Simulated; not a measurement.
# PrCuGa3, a composed functional: a self-consistent calculation at fixed positions

Program: an electronic-structure code (development build), plane waves with its own PAW datasets. The cell is strained, with displaced atoms. It was generated, and needn't be a real material.

## Input

Lengths are in Å, energies in eV and positions fractional. Keys for the starting density, mixing and convergence are left out.

```yaml
crystal:
  lattice:
    - [-0.02971, 4.196116, 0.038543]
    - [4.083872, -0.02971, 0.051952]
    - [1.962351, 2.035179, -5.038028]
  atoms:
    - { symbol: Pr, position: [0.241366, 0.139243, 0.708114] }
    - { symbol: Cu, position: [0.490863, 0.487358, 0.993061] }
    - { symbol: Ga, position: [0.928295, 0.4818, 0.154371] }
    - { symbol: Ga, position: [0.461324, 0.855112, 0.176814] }
    - { symbol: Ga, position: [0.764892, 0.767876, 0.489893] }
kpoints:
  mp_grid: { grid: [5, 5, 4], shift: [0.0, 0.0, 0.0] }
magnetization:
  spin_polarized: false
scf:
  occupations: { method: fermi_dirac }
  lower_state_search: "off"
hamiltonian:
  pseudopotentials: { kind: paw }
  xc: { exchange: pbe, correlation: pbe }
basis:
  ecutwfc: 420
```

## Result

- Free energy: -24909.2248 eV per cell, -4981.8450 eV per atom (its zero depends on the PAW datasets)
- Energy extrapolated to zero smearing: -24909.0059 eV per cell
- Valence electrons: 71
- k-points at the start of the run: 51
- Spin: not polarised

Electrons near each atom are the smooth valence density's integral over a sphere (radii in Å: Pr 1.40, Cu 1.40, Ga 1.40). The spheres may overlap, only waves up to 11 Å⁻¹ are summed, and the values aren't ionic charges.

| Atom | Electrons |
|---|---|
| Pr 1 | 10.45 |
| Cu 2 | 19.24 |
| Ga 3 | 12.49 |
| Ga 4 | 12.59 |
| Ga 5 | 12.26 |

Long-wave Fourier components of the smooth valence density, as its integral over the cell times exp(-iG·r), in electrons:

| h k l | d, Å | Re | Im |
|---|---|---|---|
| 0 0 1 | 5.081 | 14.8 | -10.2 |
| 1 0 0 | 3.904 | -15.5 | 3.72 |
| 1 0 1 | 3.852 | -6.83 | -6.84 |
| 0 1 0 | 3.822 | -13.9 | 10.1 |
| 0 1 1 | 3.755 | -8.81 | -0.44 |
| 1 -1 0 | 2.948 | 12.1 | -0.75 |
| 1 1 1 | 2.905 | 10.2 | 1.68 |
| 1 0 -1 | 2.660 | -20.1 | -7.56 |
| 0 1 -1 | 2.640 | -26.8 | -10.6 |
| 1 0 2 | 2.612 | -12.1 | 9.50 |
| 0 1 2 | 2.575 | -13.2 | 7.59 |
| 1 1 0 | 2.556 | -8.25 | -11.4 |
| 1 -1 1 | 2.555 | 1.79 | 16.5 |
| 1 -1 -1 | 2.544 | -7.78 | -14.6 |

This state isn't known to be the ground state.
